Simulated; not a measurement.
# Co4Nd2, PBE +U: a self-consistent calculation at fixed positions

Program: an electronic-structure code (development build), plane waves with its own PAW datasets. The cell is a known structure type with other elements put in, at an estimated volume. It was generated, and needn't be a real material.

## Input

Lengths are in Å, energies in eV and positions fractional. Keys for the starting density, mixing and convergence are left out.

```yaml
crystal:
  lattice:
    - [0.0, 3.71252636, 3.71252636]
    - [3.71252636, 0.0, 3.71252636]
    - [3.71252636, 3.71252636, 0.0]
  atoms:
    - { symbol: Co, position: [0.625, 0.625, 0.625] }
    - { symbol: Co, position: [0.125, 0.625, 0.625] }
    - { symbol: Co, position: [0.625, 0.625, 0.125] }
    - { symbol: Co, position: [0.625, 0.125, 0.625] }
    - { symbol: Nd, position: [0.0, 0.0, 0.0] }
    - { symbol: Nd, position: [0.25, 0.25, 0.25] }
kpoints:
  mp_grid: { grid: [4, 4, 4], shift: [0.0, 0.0, 0.0] }
magnetization:
  spin_polarized: true
scf:
  occupations: { method: cold, width: 0.038 }
hamiltonian:
  pseudopotentials: { kind: paw }
  xc: pbe
  hubbard:
    projectors: all-electron-ortho-atomic
    sites:
      - { species: Co, l: d, u_eff: 3.05 }
      - { species: Nd, l: f, u_eff: 6.54 }
basis:
  ecutwfc: 420
```

## Result

- Free energy: -35157.3259 eV per cell, -5859.5543 eV per atom (its zero depends on the PAW datasets)
- Energy extrapolated to zero smearing: -35157.3256 eV per cell
- Valence electrons: 96
- k-points at the start of the run: 36 (the crystal's symmetry wasn't imposed)
- Spin: collinear
- Total spin moment of the cell: about -2.5 μB

Electrons near each atom are the smooth valence density's integral over a sphere (radii in Å: Co 1.39, Nd 1.40). The spheres may overlap, only waves up to 11 Å⁻¹ are summed, and the values aren't ionic charges. The spin moments are the program's own, from other spheres that don't overlap.

| Atom | Electrons | Spin moment, μB |
|---|---|---|
| Co 1 | 16.54 | 1.43 |
| Co 2 | 16.54 | 1.43 |
| Co 3 | 16.54 | 1.43 |
| Co 4 | 16.54 | 1.43 |
| Nd 5 | 11.67 | -3.42 |
| Nd 6 | 11.67 | -3.42 |

Long-wave Fourier components of the smooth valence density, as its integral over the cell times exp(-iG·r), in electrons:

| h k l | d, Å | Re | Im |
|---|---|---|---|
| 0 0 1 | 4.287 | -11.3 | 11.3 |
| 0 1 0 | 4.287 | -11.3 | 11.3 |
| 1 0 0 | 4.287 | -11.3 | 11.3 |
| 1 1 1 | 4.287 | -11.3 | -11.3 |
| 0 1 -1 | 2.625 | 10.7 | 0.00 |
| 1 0 -1 | 2.625 | 10.7 | 0.00 |
| 1 1 2 | 2.625 | 10.7 | 0.00 |
| 1 -1 0 | 2.625 | 10.7 | 0.00 |
| 1 2 1 | 2.625 | 10.7 | 0.00 |
| 2 1 1 | 2.625 | 10.7 | 0.00 |
| 0 1 2 | 2.239 | 18.9 | 18.9 |
| 0 2 1 | 2.239 | 18.9 | 18.9 |
| 1 0 2 | 2.239 | 18.9 | 18.9 |
| 1 1 -1 | 2.239 | 18.9 | -18.9 |

This state isn't known to be the ground state. An open f shell has many self-consistent states, and a run often ends in a higher one.
